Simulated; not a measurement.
# Ru4Ge, a composed functional: a self-consistent calculation at fixed positions

Program: an electronic-structure code (development build), plane waves with its own PAW datasets. The system is an isolated atom, molecule or cluster in a periodic box.

## Input

Lengths are in Å, energies in eV and positions fractional. Keys for the starting density, mixing and convergence are left out.

```yaml
crystal:
  lattice:
    - [12.785902, 0.0, 0.0]
    - [0.0, 13.29362, 0.0]
    - [0.0, 0.0, 14.421613]
  atoms:
    - { symbol: Ru, position: [0.387838527, 0.373025981, 0.656150416], spin: 2 }
    - { symbol: Ge, position: [0.460409867, 0.469107349, 0.516789804] }
    - { symbol: Ru, position: [0.393364071, 0.626974019, 0.440006693], spin: 2 }
    - { symbol: Ru, position: [0.612161473, 0.449011461, 0.651318406], spin: 2 }
    - { symbol: Ru, position: [0.472790233, 0.438452596, 0.343849584], spin: 2 }
kpoints:
  mp_grid: { grid: [1, 1, 1], shift: [0.0, 0.0, 0.0] }
magnetization:
  spin_polarized: true
scf:
  occupations: { method: fermi_dirac }
hamiltonian:
  pseudopotentials: { kind: paw }
  xc: { exchange: { slater: 0.81, pbe: 0.19 }, correlation: lda }
basis:
  ecutwfc: 420
```

## Result

- Free energy: -27375.7044 eV per cell, -5475.1409 eV per atom (its zero depends on the PAW datasets)
- Energy extrapolated to zero smearing: -27375.4333 eV per cell
- Valence electrons: 78
- k-points at the start of the run: 1
- Spin: collinear
- Total spin moment of the cell: about 0.2 μB

Electrons near each atom are the smooth valence density's integral over a sphere (radii in Å: Ru 1.40, Ge 1.40). The spheres may overlap, only waves up to 11 Å⁻¹ are summed, and the values aren't ionic charges. The spin moments are the program's own, from other spheres that don't overlap.

| Atom | Electrons | Spin moment, μB |
|---|---|---|
| Ru 1 | 14.62 | 1.89 |
| Ge 2 | 12.87 | 0.00 |
| Ru 3 | 14.63 | -1.88 |
| Ru 4 | 14.54 | 2.19 |
| Ru 5 | 14.62 | -1.89 |

Long-wave Fourier components of the smooth valence density, as its integral over the cell times exp(-iG·r), in electrons:

| h k l | d, Å | Re | Im |
|---|---|---|---|
| 0 0 1 | 14.422 | -54.6 | 8.38 |
| 0 1 0 | 13.294 | -64.3 | -13.4 |
| 1 0 0 | 12.786 | -64.3 | -15.6 |
| 0 1 1 | 9.774 | 57.5 | -1.72 |
| 0 1 -1 | 9.774 | 32.7 | 10.8 |
| 1 0 1 | 9.567 | 40.3 | 9.49 |
| 1 0 -1 | 9.567 | 50.5 | 16.9 |
| 1 1 0 | 9.215 | 54.9 | 21.3 |
| 1 -1 0 | 9.215 | 52.5 | -1.67 |
| 1 1 1 | 7.765 | -43.4 | -15.6 |
| 1 1 -1 | 7.765 | -38.1 | -10.9 |
| 1 -1 1 | 7.765 | -21.0 | 2.73 |
| 1 -1 -1 | 7.765 | -49.2 | -11.7 |
| 0 0 2 | 7.211 | 7.67 | -6.43 |

This state isn't known to be the ground state.
